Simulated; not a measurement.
# Eu2Cu2Ga6, PBE: a self-consistent calculation at fixed positions

Program: an electronic-structure code (development build), plane waves with its own PAW datasets. The cell is strained, with displaced atoms. It was generated, and needn't be a real material.

## Input

Lengths are in Å, energies in eV and positions fractional. Keys for the starting density, mixing and convergence are left out.

```yaml
crystal:
  lattice:
    - [-2.218514, 2.192656, 5.387766]
    - [4.361388, -0.025037, -0.020161]
    - [-0.050074, 8.819832, -0.039554]
  atoms:
    - { symbol: Eu, position: [0.257122, 0.120007, 0.932151] }
    - { symbol: Eu, position: [0.284409, 0.142944, 0.42918] }
    - { symbol: Cu, position: [0.041658, 0.525784, 0.234806] }
    - { symbol: Cu, position: [0.041206, 0.528707, 0.73629] }
    - { symbol: Ga, position: [0.764674, 0.378785, 0.560808] }
    - { symbol: Ga, position: [0.77114, 0.371225, 0.061646] }
    - { symbol: Ga, position: [0.772835, 0.881754, 0.308184] }
    - { symbol: Ga, position: [0.773579, 0.888648, 0.803745] }
    - { symbol: Ga, position: [0.498224, 0.749375, 0.625754] }
    - { symbol: Ga, position: [0.501221, 0.753283, 0.122678] }
kpoints:
  mp_grid: { grid: [4, 5, 3], shift: [0.5, 0.0, 0.0] }
magnetization:
  spin_polarized: false
scf:
  occupations: { method: fermi_dirac }
  lower_state_search: "off"
hamiltonian:
  pseudopotentials: { kind: paw }
  xc: pbe
basis:
  ecutwfc: 420
```

## Result

- Free energy: -53472.3240 eV per cell, -5347.2324 eV per atom (its zero depends on the PAW datasets)
- Energy extrapolated to zero smearing: -53471.4106 eV per cell
- Valence electrons: 150
- k-points at the start of the run: 30
- Spin: not polarised

Electrons near each atom are the smooth valence density's integral over a sphere (radii in Å: Eu 1.40, Cu 1.40, Ga 1.40). The spheres may overlap, only waves up to 11 Å⁻¹ are summed, and the values aren't ionic charges.

| Atom | Electrons |
|---|---|
| Eu 1 | 14.65 |
| Eu 2 | 14.64 |
| Cu 3 | 18.52 |
| Cu 4 | 18.53 |
| Ga 5 | 12.00 |
| Ga 6 | 12.01 |
| Ga 7 | 12.01 |
| Ga 8 | 12.00 |
| Ga 9 | 12.16 |
| Ga 10 | 12.12 |

Long-wave Fourier components of the smooth valence density, as its integral over the cell times exp(-iG·r), in electrons:

| h k l | d, Å | Re | Im |
|---|---|---|---|
| 0 0 1 | 8.188 | 0.11 | -0.02 |
| 1 0 1 | 5.545 | 2.48 | 0.14 |
| 1 0 0 | 5.387 | 13.1 | 8.96 |
| 0 0 2 | 4.094 | -17.4 | -9.53 |
| 1 0 2 | 4.068 | -16.2 | 5.35 |
| 1 -1 0 | 4.056 | -17.7 | 5.95 |
| 0 1 0 | 4.029 | -14.9 | 7.96 |
| 1 0 -1 | 3.886 | 2.22 | -1.22 |
| 1 -1 1 | 3.866 | -0.87 | 0.96 |
| 0 1 1 | 3.821 | 0.46 | 1.01 |
| 1 -1 -1 | 3.440 | -0.54 | 0.80 |
| 0 1 -1 | 3.439 | 2.26 | -0.01 |
| 1 -1 2 | 3.119 | 30.8 | 4.82 |
| 0 1 2 | 3.083 | 30.5 | 0.59 |

This state isn't known to be the ground state.
